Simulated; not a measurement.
# Cr4N2, r2SCAN with spin-orbit coupling: a self-consistent calculation at fixed positions

Program: an electronic-structure code (development build), plane waves with its own PAW datasets. The cell is a known structure type with other elements put in, at an estimated volume. It was generated, and needn't be a real material.

## Input

Lengths are in Å, energies in eV and positions fractional. Keys for the starting density, mixing and convergence are left out.

```yaml
crystal:
  lattice:
    - [0.0, 3.976516, 0.0]
    - [3.976516, 0.0, 0.0]
    - [1.988258, 1.988258, -3.787158]
  atoms:
    - { symbol: Cr, position: [0.258, 0.258, 0.484], spin: 3, spin_axis: [0.40746, -0.77442, -0.48399] }
    - { symbol: Cr, position: [0.008, 0.508, 0.984], spin: 3, spin_axis: [0.40746, -0.77442, -0.48399] }
    - { symbol: Cr, position: [0.492, 0.992, 0.016], spin: 3, spin_axis: [0.40746, -0.77442, -0.48399] }
    - { symbol: Cr, position: [0.742, 0.742, 0.516], spin: 3, spin_axis: [0.40746, -0.77442, -0.48399] }
    - { symbol: "N", position: [0.0, 0.0, 0.0] }
    - { symbol: "N", position: [0.75, 0.25, 0.5] }
kpoints:
  mp_grid: { grid: [5, 5, 5], shift: [0.0, 0.0, 0.0] }
magnetization:
  noncollinear: true
  spin_orbit: true
scf:
  occupations: { method: fermi_dirac }
hamiltonian:
  pseudopotentials: { kind: paw_fr }
  xc: r2scan
basis:
  ecutwfc: 500
```

## Result

- Free energy: -14298.6596 eV per cell, -2383.1099 eV per atom (its zero depends on the PAW datasets)
- Energy extrapolated to zero smearing: -14298.5785 eV per cell
- Valence electrons: 66
- k-points at the start of the run: 125 (the crystal's symmetry wasn't imposed)
- Spin: spinor wavefunctions
- Total spin moment of the cell: about (0.0, 0.0, 0.0) μB

Electrons near each atom are the smooth valence density's integral over a sphere (radii in Å: Cr 1.40, N 1.02). The spheres may overlap, only waves up to 11 Å⁻¹ are summed, and the values aren't ionic charges. The spin moments are the program's own, under a smooth weight round each atom that overlaps its neighbours', so an atom can show some of a neighbour's spin and they needn't add up to the total.

| Atom | Electrons | Spin moment (x, y, z), μB |
|---|---|---|
| Cr 1 | 14.09 | 0.84, -1.60, -1.00 |
| Cr 2 | 14.09 | -0.85, 1.61, 1.01 |
| Cr 3 | 14.09 | -0.85, 1.61, 1.01 |
| Cr 4 | 14.09 | 0.84, -1.60, -1.00 |
| N 5 | 5.25 | -0.03, 0.06, 0.04 |
| N 6 | 5.25 | 0.03, -0.06, -0.04 |

Long-wave Fourier components of the smooth valence density, as the integral over the cell of the density times exp(-iG·r), in electrons:

| h k l | d, Å | Re | Im |
|---|---|---|---|
| 0 1 0 | 3.521 | 2.66 | -2.65 |
| 0 1 1 | 3.521 | 2.66 | 2.65 |
| 1 0 0 | 3.521 | 2.66 | 2.65 |
| 1 0 1 | 3.521 | 2.66 | -2.65 |
| 1 1 0 | 2.258 | -24.6 | 0.00 |
| 1 1 2 | 2.258 | -24.6 | 0.00 |
| 1 -1 1 | 2.258 | -24.6 | 0.00 |
| 1 -1 -1 | 2.258 | -24.6 | 0.00 |
| 0 1 2 | 2.131 | 4.39 | -4.39 |
| 0 1 -1 | 2.131 | 4.39 | 4.39 |
| 1 0 2 | 2.131 | 4.39 | 4.39 |
| 1 0 -1 | 2.131 | 4.39 | -4.39 |
| 0 2 1 | 1.988 | 30.5 | 0.00 |
| 2 0 1 | 1.988 | 30.5 | 0.00 |

A later search on this cell and these settings reached a state 4.8 meV per atom lower, so the state above isn't the ground state.
